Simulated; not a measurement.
# Mn3ZnN, a composed functional: a self-consistent calculation at fixed positions

Program: an electronic-structure code (development build), plane waves with its own PAW datasets. The cell is strained, with displaced atoms. It was generated, and needn't be a real material.

## Input

Lengths are in Å, energies in eV and positions fractional. Keys for the starting density, mixing and convergence are left out.

```yaml
crystal:
  lattice:
    - [3.905059, -0.029943, 0.003105]
    - [-0.029943, 3.926192, 0.005688]
    - [0.003105, 0.005688, 3.857647]
  atoms:
    - { symbol: Mn, position: [0.997061, 0.47682, 0.498426], spin: 4.5 }
    - { symbol: Mn, position: [0.503093, 0.004887, 0.509874], spin: -4.5 }
    - { symbol: Mn, position: [0.48851, 0.499894, 0.999435], spin: 4.5 }
    - { symbol: Zn, position: [0.003012, 0.005917, 0.989301] }
    - { symbol: "N", position: [0.501432, 0.515693, 0.496004] }
kpoints:
  mp_grid: { grid: [5, 5, 5], shift: [0, 0, 0] }
magnetization:
  spin_polarized: true
scf:
  occupations: { method: fermi_dirac }
hamiltonian:
  pseudopotentials: { kind: paw }
  xc:
    exchange: pbe
    correlation: pbe
    exx: { coeff: 0.263, omega: 0.29 }
basis:
  ecutwfc: 420
```

## Result

- Free energy: -15397.4928 eV per cell, -3079.4986 eV per atom (its zero depends on the PAW datasets)
- Energy extrapolated to zero smearing: -15397.4650 eV per cell
- Valence electrons: 62
- k-points at the start of the run: 63
- Spin: collinear
- Total spin moment of the cell: about 3.5 μB

Electrons near each atom are the smooth valence density's integral over a sphere (radii in Å: Mn 1.40, Zn 1.40, N 1.02). The spheres may overlap, only waves up to 11 Å⁻¹ are summed, and the values aren't ionic charges. The spin moments are the program's own, from other spheres that don't overlap.

| Atom | Electrons | Spin moment, μB |
|---|---|---|
| Mn 1 | 14.87 | 3.34 |
| Mn 2 | 14.85 | -3.34 |
| Mn 3 | 14.91 | 3.28 |
| Zn 4 | 11.55 | -0.08 |
| N 5 | 5.29 | -0.04 |

Long-wave Fourier components of the smooth valence density, as its integral over the cell times exp(-iG·r), in electrons:

| h k l | d, Å | Re | Im |
|---|---|---|---|
| 0 1 0 | 3.926 | -6.06 | -2.08 |
| 1 0 0 | 3.905 | -6.16 | -0.55 |
| 0 0 1 | 3.858 | -6.15 | 1.21 |
| 1 -1 0 | 2.790 | 1.46 | 2.30 |
| 0 1 1 | 2.756 | 1.31 | 2.40 |
| 1 1 0 | 2.748 | 1.48 | -1.20 |
| 0 1 -1 | 2.748 | 1.24 | -0.20 |
| 1 0 1 | 2.747 | 1.37 | -1.39 |
| 1 0 -1 | 2.742 | 1.36 | -1.15 |
| 1 -1 -1 | 2.262 | 29.6 | -0.47 |
| 1 -1 1 | 2.260 | 29.6 | -0.47 |
| 1 1 1 | 2.241 | 29.3 | 1.44 |
| 1 1 -1 | 2.235 | 29.3 | 1.44 |
| 0 2 0 | 1.963 | 30.0 | 0.80 |

This state isn't known to be the ground state.
